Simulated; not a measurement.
# Cd2Ti2O6, PBE: a self-consistent calculation at fixed positions

Program: an electronic-structure code (development build), plane waves with its own PAW datasets. The cell is strained, with displaced atoms. It was generated, and needn't be a real material.

## Input

Lengths are in Å, energies in eV and positions fractional. Keys for the starting density, mixing and convergence are left out.

```yaml
crystal:
  lattice:
    - [3.750569, -0.037066, -3.76047]
    - [-0.01488, 3.764962, 0.022186]
    - [3.753464, 0.007306, 3.763366]
  atoms:
    - { symbol: Cd, position: [0.973462, 0.999462, 0.007325] }
    - { symbol: Cd, position: [0.50492, 0.974775, 0.505847] }
    - { symbol: Ti, position: [0.039039, 0.509633, 0.500752] }
    - { symbol: Ti, position: [0.494089, 0.503903, 0.02638] }
    - { symbol: O, position: [0.220287, 0.980494, 0.748056] }
    - { symbol: O, position: [0.687705, 0.008217, 0.268319] }
    - { symbol: O, position: [0.269197, 0.968447, 0.278664] }
    - { symbol: O, position: [0.759555, 0.016272, 0.756253] }
    - { symbol: O, position: [0.972265, 0.486762, 0.958748] }
    - { symbol: O, position: [0.489831, 0.491108, 0.46024] }
kpoints:
  mp_grid: { grid: [4, 5, 4], shift: [0.0, 0.5, 0.0] }
magnetization:
  spin_polarized: false
scf:
  occupations: { method: fermi_dirac }
  lower_state_search: "off"
hamiltonian:
  pseudopotentials: { kind: paw }
  xc: pbe
basis:
  ecutwfc: 420
```

## Result

- Free energy: -24893.5536 eV per cell, -2489.3554 eV per atom (its zero depends on the PAW datasets)
- Energy extrapolated to zero smearing: -24893.3685 eV per cell
- Valence electrons: 100
- k-points at the start of the run: 42
- Spin: not polarised

Electrons near each atom are the smooth valence density's integral over a sphere (radii in Å: Cd 1.40, Ti 1.40, O 0.95). The spheres may overlap, only waves up to 11 Å⁻¹ are summed, and the values aren't ionic charges.

| Atom | Electrons |
|---|---|
| Cd 1 | 20.58 |
| Cd 2 | 21.81 |
| Ti 3 | 10.37 |
| Ti 4 | 10.36 |
| O 5 | 5.73 |
| O 6 | 6.03 |
| O 7 | 5.82 |
| O 8 | 5.86 |
| O 9 | 5.76 |
| O 10 | 5.81 |

Long-wave Fourier components of the smooth valence density, as its integral over the cell times exp(-iG·r), in electrons:

| h k l | d, Å | Re | Im |
|---|---|---|---|
| 0 0 1 | 5.315 | -1.55 | -1.54 |
| 1 0 0 | 5.311 | -1.92 | 0.95 |
| 0 1 0 | 3.765 | 23.4 | 3.31 |
| 1 0 -1 | 3.762 | 24.4 | -0.82 |
| 1 0 1 | 3.752 | 23.1 | 12.0 |
| 1 -1 0 | 3.092 | -3.03 | 6.02 |
| 0 1 1 | 3.076 | -0.30 | -1.45 |
| 0 1 -1 | 3.068 | -1.39 | -3.78 |
| 1 1 0 | 3.051 | 1.43 | 2.23 |
| 1 -1 -1 | 2.677 | 29.5 | 0.13 |
| 1 -1 1 | 2.668 | 29.5 | -2.24 |
| 0 0 2 | 2.658 | 28.1 | 2.19 |
| 2 0 0 | 2.655 | 29.1 | -0.44 |
| 1 1 1 | 2.647 | 29.2 | -0.61 |

This state isn't known to be the ground state.
